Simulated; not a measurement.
# Ru3TmB2, PBE: a self-consistent calculation at fixed positions

Program: an electronic-structure code (development build), plane waves with its own PAW datasets. The cell is strained, with displaced atoms. It was generated, and needn't be a real material.

## Input

Lengths are in Å, energies in eV and positions fractional. Keys for the starting density, mixing and convergence are left out.

```yaml
crystal:
  lattice:
    - [2.821052, 4.642642, -0.013687]
    - [-2.735649, 4.593335, 0.042405]
    - [-0.030937, 0.009145, 2.998936]
  atoms:
    - { symbol: Ru, position: [0.493709, 0.518833, 0.516908] }
    - { symbol: Ru, position: [0.505976, 0.987061, 0.568887] }
    - { symbol: Ru, position: [0.020984, 0.50881, 0.507929] }
    - { symbol: Tm, position: [0.994428, 0.9767, 0.996732] }
    - { symbol: B, position: [0.353106, 0.329348, 0.032027] }
    - { symbol: B, position: [0.662072, 0.675663, 0.001607] }
kpoints:
  mp_grid: { grid: [4, 4, 6], shift: [0.0, 0.0, 0.0] }
magnetization:
  spin_polarized: false
scf:
  occupations: { method: fermi_dirac }
  lower_state_search: "off"
hamiltonian:
  pseudopotentials: { kind: paw }
  xc: pbe
basis:
  ecutwfc: 420
```

## Result

- Free energy: -30860.9309 eV per cell, -5143.4885 eV per atom (its zero depends on the PAW datasets)
- Energy extrapolated to zero smearing: -30860.7062 eV per cell
- Valence electrons: 77
- k-points at the start of the run: 52
- Spin: not polarised

Electrons near each atom are the smooth valence density's integral over a sphere (radii in Å: Ru 1.40, Tm 1.40, B 1.15). The spheres may overlap, only waves up to 11 Å⁻¹ are summed, and the values aren't ionic charges.

| Atom | Electrons |
|---|---|
| Ru 1 | 15.69 |
| Ru 2 | 15.69 |
| Ru 3 | 15.47 |
| Tm 4 | 21.03 |
| B 5 | 3.21 |
| B 6 | 3.37 |

Long-wave Fourier components of the smooth valence density, as its integral over the cell times exp(-iG·r), in electrons:

| h k l | d, Å | Re | Im |
|---|---|---|---|
| 1 0 0 | 4.799 | 3.78 | -0.93 |
| 0 1 0 | 4.722 | 4.19 | 6.15 |
| 1 1 0 | 4.617 | 4.21 | 4.41 |
| 0 0 1 | 2.998 | -9.44 | 5.62 |
| 1 -1 0 | 2.778 | 8.21 | 1.44 |
| 2 1 0 | 2.713 | 8.32 | 6.11 |
| 1 2 0 | 2.672 | 7.35 | 3.08 |
| 1 0 -1 | 2.559 | 20.7 | 5.21 |
| 0 1 1 | 2.555 | 21.3 | 2.66 |
| 1 0 1 | 2.527 | 20.0 | -1.77 |
| 1 1 1 | 2.522 | 20.4 | -0.55 |
| 0 1 -1 | 2.508 | 22.2 | -2.43 |
| 1 1 -1 | 2.507 | 19.7 | 4.55 |
| 2 0 0 | 2.400 | 35.2 | -1.01 |

This state isn't known to be the ground state.
